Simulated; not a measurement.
# SeRb2F6, r2SCAN: a self-consistent calculation at fixed positions

Program: an electronic-structure code (development build), plane waves with its own PAW datasets. The cell is a known structure type with other elements put in, at an estimated volume. It was generated, and needn't be a real material.

## Input

Lengths are in Å, energies in eV and positions fractional. Keys for the starting density, mixing and convergence are left out.

```yaml
crystal:
  lattice:
    - [0.0, 4.294648, 4.294648]
    - [4.294648, 0.0, 4.294648]
    - [4.294648, 4.294648, 0.0]
  atoms:
    - { symbol: Se, position: [0.0, 0.0, 0.0] }
    - { symbol: Rb, position: [0.25, 0.25, 0.25] }
    - { symbol: Rb, position: [0.75, 0.75, 0.75] }
    - { symbol: F, position: [0.76, 0.24, 0.24] }
    - { symbol: F, position: [0.24, 0.76, 0.24] }
    - { symbol: F, position: [0.24, 0.76, 0.76] }
    - { symbol: F, position: [0.76, 0.24, 0.76] }
    - { symbol: F, position: [0.24, 0.24, 0.76] }
    - { symbol: F, position: [0.76, 0.76, 0.24] }
kpoints:
  mp_grid: { grid: [4, 4, 4], shift: [0.0, 0.0, 0.0] }
magnetization:
  spin_polarized: false
scf:
  occupations: { method: fermi_dirac }
  lower_state_search: "off"
hamiltonian:
  pseudopotentials: { kind: paw }
  xc: r2scan
basis:
  ecutwfc: 500
```

## Result

- Free energy: -16895.9721 eV per cell, -1877.3302 eV per atom (its zero depends on the PAW datasets)
- Energy extrapolated to zero smearing: -16895.9721 eV per cell
- Valence electrons: 76
- k-points at the start of the run: 8
- Spin: not polarised

Electrons near each atom are the smooth valence density's integral over a sphere (radii in Å: Se 1.40, Rb 1.40, F 0.96). The spheres may overlap, only waves up to 11 Å⁻¹ are summed, and the values aren't ionic charges.

| Atom | Electrons |
|---|---|
| Se 1 | 14.80 |
| Rb 2 | 7.48 |
| Rb 3 | 7.48 |
| F 4 | 6.65 |
| F 5 | 6.65 |
| F 6 | 6.65 |
| F 7 | 6.65 |
| F 8 | 6.65 |
| F 9 | 6.65 |

Long-wave Fourier components of the smooth valence density, as its integral over the cell times exp(-iG·r), in electrons:

| h k l | d, Å | Re | Im |
|---|---|---|---|
| 0 0 1 | 4.959 | 15.5 | 0.00 |
| 0 1 0 | 4.959 | 15.5 | 0.00 |
| 1 0 0 | 4.959 | 15.5 | 0.00 |
| 1 1 1 | 4.959 | 15.5 | 0.00 |
| 0 1 1 | 4.295 | 13.4 | 0.00 |
| 1 0 1 | 4.295 | 13.4 | 0.00 |
| 1 1 0 | 4.295 | 13.4 | 0.00 |
| 0 1 -1 | 3.037 | 8.20 | 0.00 |
| 1 0 -1 | 3.037 | 8.20 | 0.00 |
| 1 1 2 | 3.037 | 8.20 | 0.00 |
| 1 -1 0 | 3.037 | 8.20 | 0.00 |
| 1 2 1 | 3.037 | 8.20 | 0.00 |
| 2 1 1 | 3.037 | 8.20 | 0.00 |
| 0 1 2 | 2.590 | 8.95 | 0.00 |

This state isn't known to be the ground state.
